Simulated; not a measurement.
# Gd4H2Ir4C2, PBE: a self-consistent calculation at fixed positions

Program: an electronic-structure code (development build), plane waves with its own PAW datasets. The cell is a slab in vacuum. It was generated, and needn't be a real material.

## Input

Lengths are in Å, energies in eV and positions fractional. Keys for the starting density, mixing and convergence are left out.

```yaml
crystal:
  lattice:
    - [4.181352, 0.0, 0.0]
    - [-0.114843, 6.868502, 0.0]
    - [0.0, 0.0, 18.441934]
  atoms:
    - { symbol: Gd, position: [0.454069, 0.168707, 0.277513] }
    - { symbol: Gd, position: [0.462917, 0.336655, 0.09247] }
    - { symbol: Gd, position: [0.490281, 0.815405, 0.144017] }
    - { symbol: Gd, position: [0.475676, 0.675171, 0.33353] }
    - { symbol: H, position: [0.963124, 0.020281, 0.034262] }
    - { symbol: H, position: [0.989644, 0.475852, 0.212067] }
    - { symbol: Ir, position: [0.937186, 0.348556, 0.354596] }
    - { symbol: Ir, position: [0.970724, 0.102775, 0.149075] }
    - { symbol: Ir, position: [0.006272, 0.602797, 0.061754] }
    - { symbol: Ir, position: [0.951844, 0.904383, 0.25217] }
    - { symbol: C, position: [0.502241, 0.996066, 0.021066] }
    - { symbol: C, position: [0.515796, 0.508444, 0.206446] }
kpoints:
  mp_grid: { grid: [4, 3, 1], shift: [0.0, 0.5, 0.0] }
magnetization:
  spin_polarized: false
scf:
  occupations: { method: fermi_dirac }
  lower_state_search: "off"
hamiltonian:
  pseudopotentials: { kind: paw }
  xc: pbe
basis:
  ecutwfc: 420
```

## Result

- Free energy: -85563.9145 eV per cell, -7130.3262 eV per atom (its zero depends on the PAW datasets)
- Energy extrapolated to zero smearing: -85562.3894 eV per cell
- Valence electrons: 150
- k-points at the start of the run: 7
- Spin: not polarised

Electrons near each atom are the smooth valence density's integral over a sphere (radii in Å: Gd 1.40, H 0.66, Ir 1.40, C 1.06). The spheres may overlap, only waves up to 11 Å⁻¹ are summed, and the values aren't ionic charges.

| Atom | Electrons |
|---|---|
| Gd 1 | 16.00 |
| Gd 2 | 16.02 |
| Gd 3 | 16.04 |
| Gd 4 | 15.83 |
| H 5 | 0.48 |
| H 6 | 0.42 |
| Ir 7 | 15.73 |
| Ir 8 | 16.07 |
| Ir 9 | 15.71 |
| Ir 10 | 16.13 |
| C 11 | 3.09 |
| C 12 | 3.38 |

Long-wave Fourier components of the smooth valence density, as its integral over the cell times exp(-iG·r), in electrons:

| h k l | d, Å | Re | Im |
|---|---|---|---|
| 0 0 1 | 18.442 | 35.0 | -112 |
| 0 0 2 | 9.221 | -34.5 | -25.8 |
| 0 1 0 | 6.869 | 2.35 | -2.64 |
| 0 1 1 | 6.437 | 1.21 | -5.06 |
| 0 1 -1 | 6.437 | 6.33 | 12.4 |
| 0 0 3 | 6.147 | 13.2 | -16.2 |
| 0 1 2 | 5.508 | -17.9 | -11.0 |
| 0 1 -2 | 5.508 | -25.1 | 12.6 |
| 0 0 4 | 4.611 | -22.1 | -36.5 |
| 0 1 3 | 4.581 | -24.4 | 24.5 |
| 0 1 -3 | 4.581 | -18.2 | -28.9 |
| 1 0 0 | 4.181 | -6.77 | 1.58 |
| 1 0 1 | 4.077 | 0.72 | 3.69 |
| 1 0 -1 | 4.077 | -3.38 | -10.2 |

This state isn't known to be the ground state.
